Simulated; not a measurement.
# Pb2Ge2S8Li4, r2SCAN: a self-consistent calculation at fixed positions

Program: an electronic-structure code (development build), plane waves with its own PAW datasets. The cell is a slab in vacuum. It was generated, and needn't be a real material.

## Input

Lengths are in Å, energies in eV and positions fractional. Keys for the starting density, mixing and convergence are left out.

```yaml
crystal:
  lattice:
    - [6.120922, 0.0, 0.0]
    - [-1.271251, 6.088076, 0.0]
    - [0.0, 0.0, 24.46452198]
  atoms:
    - { symbol: Pb, position: [0.881463, 0.864515, 0.34776336] }
    - { symbol: Pb, position: [0.316489, 0.321765, 0.53930543] }
    - { symbol: Ge, position: [0.39919, 0.386571, 0.36546946] }
    - { symbol: Ge, position: [0.856327, 0.853772, 0.53334675] }
    - { symbol: S, position: [0.044763, 0.024541, 0.46443188] }
    - { symbol: S, position: [0.506326, 0.462762, 0.6525581] }
    - { symbol: S, position: [0.432755, 0.04992, 0.35581035] }
    - { symbol: S, position: [0.906098, 0.455296, 0.54279582] }
    - { symbol: S, position: [0.542688, 0.562924, 0.41933491] }
    - { symbol: S, position: [0.980999, 0.962023, 0.61281377] }
    - { symbol: S, position: [0.0239, 0.413613, 0.3474419] }
    - { symbol: S, position: [0.488854, 0.879255, 0.53654454] }
    - { symbol: Li, position: [0.394485, 0.848447, 0.44255879] }
    - { symbol: Li, position: [0.86612, 0.318585, 0.63253603] }
    - { symbol: Li, position: [0.894817, 0.346202, 0.44191826] }
    - { symbol: Li, position: [0.325397, 0.814287, 0.63251759] }
kpoints:
  mp_grid: { grid: [3, 3, 1], shift: [0.5, 0.5, 0.0] }
magnetization:
  spin_polarized: false
scf:
  occupations: { method: fermi_dirac }
  lower_state_search: "off"
hamiltonian:
  pseudopotentials: { kind: paw }
  xc: r2scan
efield:
  axis: 3
  dipole_correction: true
basis:
  ecutwfc: 500
```

## Result

- Free energy: -40522.5712 eV per cell, -2532.6607 eV per atom (its zero depends on the PAW datasets)
- Energy extrapolated to zero smearing: -40522.4742 eV per cell
- Valence electrons: 116
- k-points at the start of the run: 5
- Spin: not polarised

Electrons near each atom are the smooth valence density's integral over a sphere (radii in Å: Pb 1.40, Ge 1.40, S 1.32, Li 1.40). The spheres may overlap, only waves up to 11 Å⁻¹ are summed, and the values aren't ionic charges.

| Atom | Electrons |
|---|---|
| Pb 1 | 11.72 |
| Pb 2 | 11.81 |
| Ge 3 | 13.72 |
| Ge 4 | 13.20 |
| S 5 | 5.40 |
| S 6 | 5.07 |
| S 7 | 5.35 |
| S 8 | 5.27 |
| S 9 | 5.85 |
| S 10 | 5.39 |
| S 11 | 5.22 |
| S 12 | 5.32 |
| Li 13 | 2.96 |
| Li 14 | 2.62 |
| Li 15 | 2.68 |
| Li 16 | 2.46 |

Long-wave Fourier components of the smooth valence density, as its integral over the cell times exp(-iG·r), in electrons:

| h k l | d, Å | Re | Im |
|---|---|---|---|
| 0 0 1 | 24.465 | -91.1 | -15.1 |
| 0 0 2 | 12.232 | 35.6 | 13.9 |
| 0 0 3 | 8.155 | 10.6 | 4.92 |
| 0 0 4 | 6.116 | -21.2 | -27.3 |
| 0 1 0 | 6.088 | 0.08 | -1.05 |
| 1 0 0 | 5.992 | 1.29 | -0.38 |
| 0 1 1 | 5.908 | -2.97 | 0.78 |
| 0 1 -1 | 5.908 | -0.17 | -0.48 |
| 1 0 1 | 5.820 | -3.53 | 1.45 |
| 1 0 -1 | 5.820 | -0.46 | -0.86 |
| 0 1 2 | 5.450 | 7.49 | -1.17 |
| 0 1 -2 | 5.450 | 2.29 | 5.24 |
| 1 0 2 | 5.381 | 6.81 | -4.72 |
| 1 0 -2 | 5.381 | 1.06 | 5.36 |

This state isn't known to be the ground state.
